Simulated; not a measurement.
# K3Si3Sb, a composed functional: a self-consistent calculation at fixed positions

Program: an electronic-structure code (development build), plane waves with its own PAW datasets. The cell is a crystal's, with a point defect. It was generated, and needn't be a real material.

## Input

Lengths are in Å, energies in eV and positions fractional. Keys for the starting density, mixing and convergence are left out.

```yaml
crystal:
  lattice:
    - [6.011564, -0.080887, -0.065873]
    - [-3.075832, 5.375448, 0.001974]
    - [-3.105371, 1.7774, 7.161798]
  atoms:
    - { symbol: K, position: [0.475816, 0.509191, 0.486336] }
    - { symbol: Si, position: [0.493502, 0.013925, 0.964899] }
    - { symbol: Si, position: [0.005408, 0.490156, 0.985223] }
    - { symbol: Si, position: [0.51932, 0.482708, 0.008918] }
    - { symbol: Sb, position: [0.742935, 0.250122, 0.256771] }
    - { symbol: K, position: [0.073242, 0.925945, 0.243684] }
    - { symbol: K, position: [0.923845, 0.117684, 0.734937] }
kpoints:
  mp_grid: { grid: [2, 2, 2], shift: [0, 0, 0] }
magnetization:
  spin_polarized: false
scf:
  occupations: { method: fermi_dirac }
hamiltonian:
  pseudopotentials: { kind: paw }
  xc:
    exchange: pbe
    correlation: pbe
    exx: { coeff: 0.473, omega: 0.198 }
basis:
  ecutwfc: 420
```

## Result

The hybrid ran on the mesh above. Its free energy and density were then corrected to a 4×4×3 mesh, by adding the change that a PBE run showed between the two meshes.

- Free energy: -13018.7417 eV per cell, -1859.8202 eV per atom (its zero depends on the PAW datasets)
- Valence electrons: 54
- k-points at the start of the run: 8
- Spin: not polarised

Electrons near each atom are the smooth valence density's integral over a sphere (radii in Å: K 1.40, Si 1.40, Sb 1.40). The spheres may overlap, only waves up to 11 Å⁻¹ are summed, and the values aren't ionic charges.

| Atom | Electrons |
|---|---|
| K 1 | 7.81 |
| Si 2 | 2.85 |
| Si 3 | 2.89 |
| Si 4 | 3.16 |
| Sb 5 | 13.32 |
| K 6 | 7.86 |
| K 7 | 7.86 |

Long-wave Fourier components of the smooth valence density, as its integral over the cell times exp(-iG·r), in electrons:

| h k l | d, Å | Re | Im |
|---|---|---|---|
| 0 0 1 | 7.138 | 1.12 | -13.3 |
| 0 1 0 | 5.190 | 1.80 | -14.3 |
| 1 -1 -1 | 5.157 | 3.67 | -11.9 |
| 1 0 0 | 5.003 | 2.48 | 11.4 |
| 0 1 1 | 4.751 | -0.18 | 0.04 |
| 1 -1 0 | 4.722 | -1.01 | 1.32 |
| 1 0 -1 | 4.706 | -1.58 | -0.67 |
| 0 1 -1 | 3.801 | 7.65 | 0.34 |
| 1 -1 -2 | 3.790 | 8.50 | 2.47 |
| 1 0 1 | 3.676 | 8.79 | 0.84 |
| 0 0 2 | 3.569 | -11.7 | 1.31 |
| 1 0 -2 | 3.340 | -15.3 | -7.86 |
| 0 1 2 | 3.320 | -15.2 | 9.10 |
| 1 -1 1 | 3.309 | -15.5 | 5.16 |

This state isn't known to be the ground state.
